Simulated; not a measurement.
# Li4Mg2Ge2Se8, PBE: a self-consistent calculation at fixed positions

Program: an electronic-structure code (development build), plane waves with its own PAW datasets. The cell is a known structure type with other elements put in, then strained and with its atoms displaced. It was generated, and needn't be a real material.

## Input

Lengths are in Å, energies in eV and positions fractional. Keys for the starting density, mixing and convergence are left out.

```yaml
crystal:
  lattice:
    - [6.952643, 0.17487, -0.07893]
    - [0.183075, 6.804454, -0.051728]
    - [-0.108919, -0.062407, 7.939493]
  atoms:
    - { symbol: Li, position: [0.038328, 0.835729, 0.895762] }
    - { symbol: Li, position: [0.547742, 0.17543, 0.393342] }
    - { symbol: Li, position: [0.530464, 0.695135, 0.109758] }
    - { symbol: Li, position: [0.016844, 0.319692, 0.626271] }
    - { symbol: Mg, position: [0.528828, 0.67996, 0.636271] }
    - { symbol: Mg, position: [0.016215, 0.31962, 0.14869] }
    - { symbol: Ge, position: [0.03589, 0.822863, 0.389016] }
    - { symbol: Ge, position: [0.509944, 0.166067, 0.902512] }
    - { symbol: Se, position: [0.646977, 0.345634, 0.649745] }
    - { symbol: Se, position: [0.138247, 0.673173, 0.149596] }
    - { symbol: Se, position: [0.655106, 0.830827, 0.894922] }
    - { symbol: Se, position: [0.149263, 0.148615, 0.387076] }
    - { symbol: Se, position: [0.664724, 0.803468, 0.398925] }
    - { symbol: Se, position: [0.17908, 0.212657, 0.906938] }
    - { symbol: Se, position: [0.156608, 0.680018, 0.628776] }
    - { symbol: Se, position: [0.651083, 0.306397, 0.131905] }
kpoints:
  mp_grid: { grid: [3, 3, 3], shift: [0.0, 0.5, 0.0] }
magnetization:
  spin_polarized: false
scf:
  occupations: { method: fermi_dirac }
  lower_state_search: "off"
hamiltonian:
  pseudopotentials: { kind: paw }
  xc: pbe
basis:
  ecutwfc: 420
```

## Result

- Free energy: -57021.6372 eV per cell, -3563.8523 eV per atom (its zero depends on the PAW datasets)
- Energy extrapolated to zero smearing: -57021.6371 eV per cell
- Valence electrons: 188
- k-points at the start of the run: 14
- Spin: not polarised

Electrons near each atom are the smooth valence density's integral over a sphere (radii in Å: Li 1.40, Mg 1.40, Ge 1.40, Se 1.40). The spheres may overlap, only waves up to 11 Å⁻¹ are summed, and the values aren't ionic charges.

| Atom | Electrons |
|---|---|
| Li 1 | 2.76 |
| Li 2 | 2.82 |
| Li 3 | 2.95 |
| Li 4 | 2.81 |
| Mg 5 | 9.35 |
| Mg 6 | 9.27 |
| Ge 7 | 13.14 |
| Ge 8 | 13.05 |
| Se 9 | 15.11 |
| Se 10 | 15.19 |
| Se 11 | 15.16 |
| Se 12 | 15.17 |
| Se 13 | 15.12 |
| Se 14 | 15.20 |
| Se 15 | 15.16 |
| Se 16 | 15.18 |

Long-wave Fourier components of the smooth valence density, as its integral over the cell times exp(-iG·r), in electrons:

| h k l | d, Å | Re | Im |
|---|---|---|---|
| 0 0 1 | 7.937 | 0.94 | -2.55 |
| 1 0 0 | 6.944 | -0.72 | -0.99 |
| 0 1 0 | 6.797 | 2.53 | 1.44 |
| 1 0 -1 | 5.291 | -6.29 | 27.7 |
| 0 1 -1 | 5.200 | -1.15 | -23.0 |
| 1 0 1 | 5.164 | -14.1 | -25.6 |
| 0 1 1 | 5.126 | 3.20 | -30.9 |
| 1 1 0 | 4.988 | -2.32 | 6.97 |
| 1 -1 0 | 4.736 | 1.08 | -9.73 |
| 1 1 -1 | 4.278 | -17.1 | 10.5 |
| 1 1 1 | 4.170 | -17.3 | 3.18 |
| 1 -1 -1 | 4.079 | -8.99 | 2.83 |
| 1 -1 1 | 4.056 | -13.0 | 4.22 |
| 0 0 2 | 3.969 | 7.87 | 4.46 |

This state isn't known to be the ground state.
